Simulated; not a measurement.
# NaO2Cu, a composed functional: a self-consistent calculation at fixed positions

Program: an electronic-structure code (development build), plane waves with its own PAW datasets. The cell is strained, with displaced atoms. It was generated, and needn't be a real material.

## Input

Lengths are in Å, energies in eV and positions fractional. Keys for the starting density, mixing and convergence are left out.

```yaml
crystal:
  lattice:
    - [-0.004105, 2.763589, -0.002374]
    - [3.177854, -1.38654, -0.000794]
    - [-0.052564, 1.386406, -5.267591]
  atoms:
    - { symbol: Na, position: [0.552284, 0.470284, 0.483796] }
    - { symbol: O, position: [0.347717, 0.870194, 0.201219] }
    - { symbol: O, position: [0.64512, 0.094365, 0.787117] }
    - { symbol: Cu, position: [0.995134, 0.071783, 0.035071] }
kpoints:
  mp_grid: { grid: [7, 6, 4], shift: [0.0, 0.0, 0.5] }
magnetization:
  spin_polarized: false
scf:
  occupations: { method: fermi_dirac, width: 0.1137 }
  lower_state_search: "off"
hamiltonian:
  pseudopotentials: { kind: paw }
  xc: { exchange: pbe, correlation: lyp }
basis:
  ecutwfc: 420
```

## Result

- Free energy: -9247.7033 eV per cell, -2311.9258 eV per atom (its zero depends on the PAW datasets)
- Energy extrapolated to zero smearing: -9247.6951 eV per cell
- Valence electrons: 40
- k-points at the start of the run: 84
- Spin: not polarised

Electrons near each atom are the smooth valence density's integral over a sphere (radii in Å: Na 1.40, O 0.95, Cu 1.40). The spheres may overlap, only waves up to 11 Å⁻¹ are summed, and the values aren't ionic charges.

| Atom | Electrons |
|---|---|
| Na 1 | 8.43 |
| O 2 | 5.78 |
| O 3 | 5.59 |
| Cu 4 | 19.99 |

Long-wave Fourier components of the smooth valence density, as its integral over the cell times exp(-iG·r), in electrons:

| h k l | d, Å | Re | Im |
|---|---|---|---|
| 0 0 1 | 5.266 | 11.7 | -4.38 |
| 0 1 0 | 3.176 | 13.5 | -6.85 |
| 0 1 -1 | 2.730 | 16.2 | -2.79 |
| 0 1 1 | 2.709 | 23.5 | -5.71 |
| 0 0 2 | 2.633 | 11.3 | -5.00 |
| 1 -1 1 | 2.469 | 3.37 | 6.07 |
| 1 -1 0 | 2.463 | 9.37 | 3.71 |
| 1 0 0 | 2.462 | 2.73 | 2.21 |
| 1 0 1 | 2.460 | 11.6 | -4.24 |
| 1 -1 2 | 2.061 | 21.4 | -1.27 |
| 1 0 -1 | 2.055 | 20.1 | 0.53 |
| 1 0 2 | 2.051 | 5.86 | -3.89 |
| 1 -1 -1 | 2.051 | 4.18 | 10.6 |
| 0 1 -2 | 2.036 | 0.09 | -0.27 |

This state isn't known to be the ground state.
